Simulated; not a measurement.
# Bi2I6, a composed functional: a self-consistent calculation at fixed positions

Program: an electronic-structure code (development build), plane waves with its own PAW datasets. The cell is a slab in vacuum. It was generated, and needn't be a real material.

## Input

Lengths are in Å, energies in eV and positions fractional. Keys for the starting density, mixing and convergence are left out.

```yaml
crystal:
  lattice:
    - [7.600201, 0.0, 0.0]
    - [-0.165781, -8.134917, 0.0]
    - [0.0, 0.0, 21.05107672]
  atoms:
    - { symbol: Bi, position: [0.996605, 0.630691, 0.46547818] }
    - { symbol: Bi, position: [0.495476, 0.768714, 0.5513763] }
    - { symbol: I, position: [0.355948, 0.800646, 0.40377982] }
    - { symbol: I, position: [0.318667, 0.074221, 0.58763158] }
    - { symbol: I, position: [0.814058, 0.978623, 0.49395087] }
    - { symbol: I, position: [0.133837, 0.577471, 0.59622018] }
    - { symbol: I, position: [0.152519, 0.307952, 0.40781796] }
    - { symbol: I, position: [0.64828, 0.443, 0.49987615] }
kpoints:
  mp_grid: { grid: [3, 3, 1], shift: [0.5, 0.5, 0.0] }
magnetization:
  spin_polarized: false
scf:
  occupations: { method: fermi_dirac }
  lower_state_search: "off"
hamiltonian:
  pseudopotentials: { kind: paw }
  xc: { exchange: { pbe: 0.31, rpw86: 0.69 }, correlation: lda }
efield:
  axis: 3
  dipole_correction: true
  amplitude: -0.095
basis:
  ecutwfc: 420
```

## Result

- Free energy: -70772.0976 eV per cell, -8846.5122 eV per atom (its zero depends on the PAW datasets)
- Energy extrapolated to zero smearing: -70772.0891 eV per cell
- Valence electrons: 132
- k-points at the start of the run: 5
- Spin: not polarised

Electrons near each atom are the smooth valence density's integral over a sphere (radii in Å: Bi 1.40, I 1.40). The spheres may overlap, only waves up to 11 Å⁻¹ are summed, and the values aren't ionic charges.

| Atom | Electrons |
|---|---|
| Bi 1 | 12.56 |
| Bi 2 | 12.57 |
| I 3 | 15.01 |
| I 4 | 15.06 |
| I 5 | 15.04 |
| I 6 | 15.06 |
| I 7 | 15.02 |
| I 8 | 15.07 |

Long-wave Fourier components of the smooth valence density, as its integral over the cell times exp(-iG·r), in electrons:

| h k l | d, Å | Re | Im |
|---|---|---|---|
| 0 0 1 | 21.051 | -118 | 0.44 |
| 0 0 2 | 10.525 | 81.3 | -0.89 |
| 0 1 0 | 8.135 | -7.05 | 19.8 |
| 1 0 0 | 7.599 | 0.03 | -24.0 |
| 0 1 1 | 7.588 | 4.37 | -16.4 |
| 0 1 -1 | 7.588 | 8.50 | -19.9 |
| 1 0 1 | 7.147 | 1.03 | 11.4 |
| 1 0 -1 | 7.147 | -0.53 | 19.5 |
| 0 0 3 | 7.017 | -36.8 | 1.21 |
| 0 1 2 | 6.437 | -1.28 | 10.3 |
| 0 1 -2 | 6.437 | -8.48 | 17.5 |
| 1 0 2 | 6.161 | -2.53 | 14.9 |
| 1 0 -2 | 6.161 | 0.81 | -2.10 |
| 1 -1 0 | 5.610 | -16.7 | 8.83 |

This state isn't known to be the ground state.
